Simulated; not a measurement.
# Au3In3La3, a composed functional: a self-consistent calculation at fixed positions

Program: an electronic-structure code (development build), plane waves with its own PAW datasets. The cell is strained, with displaced atoms. It was generated, and needn't be a real material.

## Input

Lengths are in Å, energies in eV and positions fractional. Keys for the starting density, mixing and convergence are left out.

```yaml
crystal:
  lattice:
    - [7.974772, -0.000836, -0.00288]
    - [-3.98811, 6.893099, 0.002785]
    - [-0.001608, 0.000867, 4.447487]
  atoms:
    - { symbol: Au, position: [0.009397, 0.054791, 0.48474] }
    - { symbol: In, position: [0.214839, 0.011796, 0.127849] }
    - { symbol: In, position: [0.736616, 0.716128, 0.889804] }
    - { symbol: In, position: [0.027224, 0.299653, 0.066993] }
    - { symbol: Au, position: [0.33563, 0.69223, 0.989507] }
    - { symbol: Au, position: [0.681916, 0.321628, 0.020952] }
    - { symbol: La, position: [0.662881, 0.049536, 0.482616] }
    - { symbol: La, position: [0.43839, 0.383089, 0.542979] }
    - { symbol: La, position: [0.008951, 0.615851, 0.464649] }
kpoints:
  mp_grid: { grid: [3, 3, 4], shift: [0.0, 0.5, 0.0] }
magnetization:
  spin_polarized: false
scf:
  occupations: { method: fermi_dirac }
  lower_state_search: "off"
hamiltonian:
  pseudopotentials: { kind: paw }
  xc: { exchange: r2scan, correlation: pbe }
basis:
  ecutwfc: 500
```

## Result

- Free energy: -75115.4200 eV per cell, -8346.1578 eV per atom (its zero depends on the PAW datasets)
- Energy extrapolated to zero smearing: -75115.3095 eV per cell
- Valence electrons: 129
- k-points at the start of the run: 19
- Spin: not polarised

Electrons near each atom are the smooth valence density's integral over a sphere (radii in Å: Au 1.40, In 1.40, La 1.40). The spheres may overlap, only waves up to 11 Å⁻¹ are summed, and the values aren't ionic charges.

| Atom | Electrons |
|---|---|
| Au 1 | 18.10 |
| In 2 | 11.60 |
| In 3 | 11.47 |
| In 4 | 11.57 |
| Au 5 | 17.79 |
| Au 6 | 17.96 |
| La 7 | 8.24 |
| La 8 | 8.21 |
| La 9 | 8.19 |

Long-wave Fourier components of the smooth valence density, as its integral over the cell times exp(-iG·r), in electrons:

| h k l | d, Å | Re | Im |
|---|---|---|---|
| 1 -1 0 | 6.904 | 2.71 | 1.27 |
| 1 0 0 | 6.902 | 10.2 | 1.85 |
| 0 1 0 | 6.893 | 3.39 | -8.49 |
| 0 0 1 | 4.447 | 19.4 | -7.71 |
| 2 -1 0 | 3.987 | 23.0 | 6.01 |
| 1 -2 0 | 3.982 | 23.9 | 1.02 |
| 1 1 0 | 3.981 | 26.8 | -13.5 |
| 1 -1 -1 | 3.740 | -16.4 | -7.24 |
| 1 0 -1 | 3.739 | -6.08 | 7.21 |
| 1 0 1 | 3.738 | -24.7 | -10.4 |
| 0 1 1 | 3.738 | -29.9 | -2.68 |
| 1 -1 1 | 3.737 | -23.3 | 5.68 |
| 0 1 -1 | 3.736 | -7.94 | 13.4 |
| 2 -2 0 | 3.452 | 4.14 | -5.23 |

This state isn't known to be the ground state.
